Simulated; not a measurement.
# Se4Br12Te, r2SCAN: a self-consistent calculation at fixed positions

Program: an electronic-structure code (development build), plane waves with its own PAW datasets. The cell is a crystal's, with a point defect. It was generated, and needn't be a real material.

## Input

Lengths are in Å, energies in eV and positions fractional. Keys for the starting density, mixing and convergence are left out.

```yaml
crystal:
  lattice:
    - [4.355382, 7.11726, -0.156438]
    - [-4.029102, 6.8289, 4.314996]
    - [0.149888, -0.286503, 9.213672]
  atoms:
    - { symbol: Se, position: [0.327164, 0.32838, 0.46333] }
    - { symbol: Se, position: [0.328132, 0.328747, 0.957809] }
    - { symbol: Se, position: [0.668793, 0.656799, 0.035857] }
    - { symbol: Se, position: [0.656268, 0.65489, 0.534763] }
    - { symbol: Br, position: [0.373945, 0.910515, 0.167975] }
    - { symbol: Br, position: [0.335996, 0.930975, 0.636873] }
    - { symbol: Br, position: [0.065966, 0.310613, 0.243934] }
    - { symbol: Br, position: [0.079728, 0.306499, 0.720898] }
    - { symbol: Br, position: [0.704915, 0.367404, 0.424625] }
    - { symbol: Br, position: [0.699213, 0.385255, 0.936178] }
    - { symbol: Br, position: [0.625118, 0.110431, 0.34347] }
    - { symbol: Br, position: [0.629829, 0.093591, 0.837659] }
    - { symbol: Br, position: [0.909619, 0.724411, 0.278463] }
    - { symbol: Br, position: [0.932076, 0.71358, 0.761183] }
    - { symbol: Br, position: [0.310354, 0.623885, 0.06196] }
    - { symbol: Br, position: [0.26226, 0.636948, 0.579766] }
    - { symbol: Te, position: [0.054197, 0.971295, 0.565413] }
kpoints:
  mp_grid: { grid: [3, 3, 3], shift: [0.0, 0.0, 0.0] }
magnetization:
  spin_polarized: false
scf:
  occupations: { method: fermi_dirac }
  lower_state_search: "off"
hamiltonian:
  pseudopotentials: { kind: paw }
  xc: r2scan
total_charge: -2
basis:
  ecutwfc: 500
```

## Result

- Free energy: -62406.4661 eV per cell, -3670.9686 eV per atom (its zero depends on the PAW datasets)
- Energy extrapolated to zero smearing: -62406.0935 eV per cell
- Valence electrons: 166
- k-points at the start of the run: 14
- Spin: not polarised

Electrons near each atom are the smooth valence density's integral over a sphere (radii in Å: Se 1.40, Br 1.40, Te 1.40). The spheres may overlap, only waves up to 11 Å⁻¹ are summed, and the values aren't ionic charges.

| Atom | Electrons |
|---|---|
| Se 1 | 14.48 |
| Se 2 | 14.44 |
| Se 3 | 14.47 |
| Se 4 | 14.47 |
| Br 5 | 5.91 |
| Br 6 | 6.27 |
| Br 7 | 5.94 |
| Br 8 | 5.92 |
| Br 9 | 5.93 |
| Br 10 | 5.89 |
| Br 11 | 5.92 |
| Br 12 | 5.91 |
| Br 13 | 5.91 |
| Br 14 | 5.98 |
| Br 15 | 5.92 |
| Br 16 | 6.01 |
| Te 17 | 14.05 |

Long-wave Fourier components of the smooth valence density, as its integral over the cell times exp(-iG·r), in electrons:

| h k l | d, Å | Re | Im |
|---|---|---|---|
| 0 0 1 | 7.952 | -15.5 | 5.66 |
| 0 1 1 | 7.522 | -15.3 | 3.64 |
| 1 0 0 | 7.364 | -16.4 | -6.07 |
| 0 1 0 | 7.130 | -19.7 | 0.56 |
| 1 1 0 | 7.031 | -13.7 | -2.93 |
| 1 0 -1 | 6.299 | -18.3 | -0.65 |
| 1 1 1 | 6.054 | -13.3 | 7.56 |
| 1 0 1 | 4.805 | -8.34 | 11.6 |
| 1 1 -1 | 4.724 | -9.39 | -3.15 |
| 1 -1 -1 | 4.717 | -11.2 | 1.96 |
| 0 1 2 | 4.598 | 12.2 | -7.63 |
| 1 2 1 | 4.446 | -13.1 | 4.28 |
| 0 1 -1 | 4.332 | -10.9 | -5.43 |
| 1 -1 0 | 4.226 | 38.9 | -9.07 |

This state isn't known to be the ground state.
